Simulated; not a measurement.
# LuS2K, r2SCAN: a self-consistent calculation at fixed positions

Program: an electronic-structure code (development build), plane waves with its own PAW datasets. The cell is a known structure type with other elements put in, at an estimated volume, with no exact symmetry. It was generated, and needn't be a real material.

## Input

Lengths are in Å, energies in eV and positions fractional. Keys for the starting density, mixing and convergence are left out.

```yaml
crystal:
  lattice:
    - [1.87399756, 3.32541192, 0.00668612]
    - [-1.984297, 3.38909351, 0.01767067]
    - [0.01581391, -2.21134402, 7.62159466]
  atoms:
    - { symbol: Lu, position: [0.507343, 0.508791, 0.482764] }
    - { symbol: S, position: [0.278708, 0.188204, 0.710007] }
    - { symbol: S, position: [0.800034, 0.766143, 0.314617] }
    - { symbol: K, position: [0.024671, 0.939962, 0.989719] }
kpoints:
  mp_grid: { grid: [6, 5, 3], shift: [0.5, 0.0, 0.0] }
magnetization:
  spin_polarized: false
scf:
  occupations: { method: fermi_dirac }
  lower_state_search: "off"
hamiltonian:
  pseudopotentials: { kind: paw }
  xc: r2scan
basis:
  ecutwfc: 500
```

## Result

- Free energy: -18105.9587 eV per cell, -4526.4897 eV per atom (its zero depends on the PAW datasets)
- Energy extrapolated to zero smearing: -18105.9587 eV per cell
- Valence electrons: 46
- k-points at the start of the run: 45
- Spin: not polarised

Electrons near each atom are the smooth valence density's integral over a sphere (radii in Å: Lu 1.40, S 1.32, K 1.40). The spheres may overlap, only waves up to 11 Å⁻¹ are summed, and the values aren't ionic charges.

| Atom | Electrons |
|---|---|
| Lu 1 | 22.89 |
| S 2 | 5.38 |
| S 3 | 5.54 |
| K 4 | 7.86 |

Long-wave Fourier components of the smooth valence density, as its integral over the cell times exp(-iG·r), in electrons:

| h k l | d, Å | Re | Im |
|---|---|---|---|
| 0 0 1 | 7.630 | -18.6 | -1.63 |
| 0 0 2 | 3.815 | 18.9 | 5.84 |
| 0 1 0 | 3.360 | -11.5 | 3.31 |
| 1 1 -1 | 3.317 | -12.2 | 4.62 |
| 1 0 0 | 3.263 | -12.1 | -0.11 |
| 0 1 -1 | 3.245 | 16.8 | -2.62 |
| 1 1 0 | 3.226 | 17.3 | -0.02 |
| 1 0 -1 | 3.170 | 17.0 | -2.90 |
| 0 1 1 | 2.929 | 25.7 | 3.28 |
| 1 1 -2 | 2.886 | 25.5 | -4.52 |
| 1 0 1 | 2.856 | 25.7 | -0.89 |
| 1 1 1 | 2.716 | -9.15 | 0.71 |
| 0 1 -2 | 2.715 | -9.41 | 6.03 |
| 1 0 -2 | 2.677 | -8.75 | 2.67 |

This state isn't known to be the ground state.
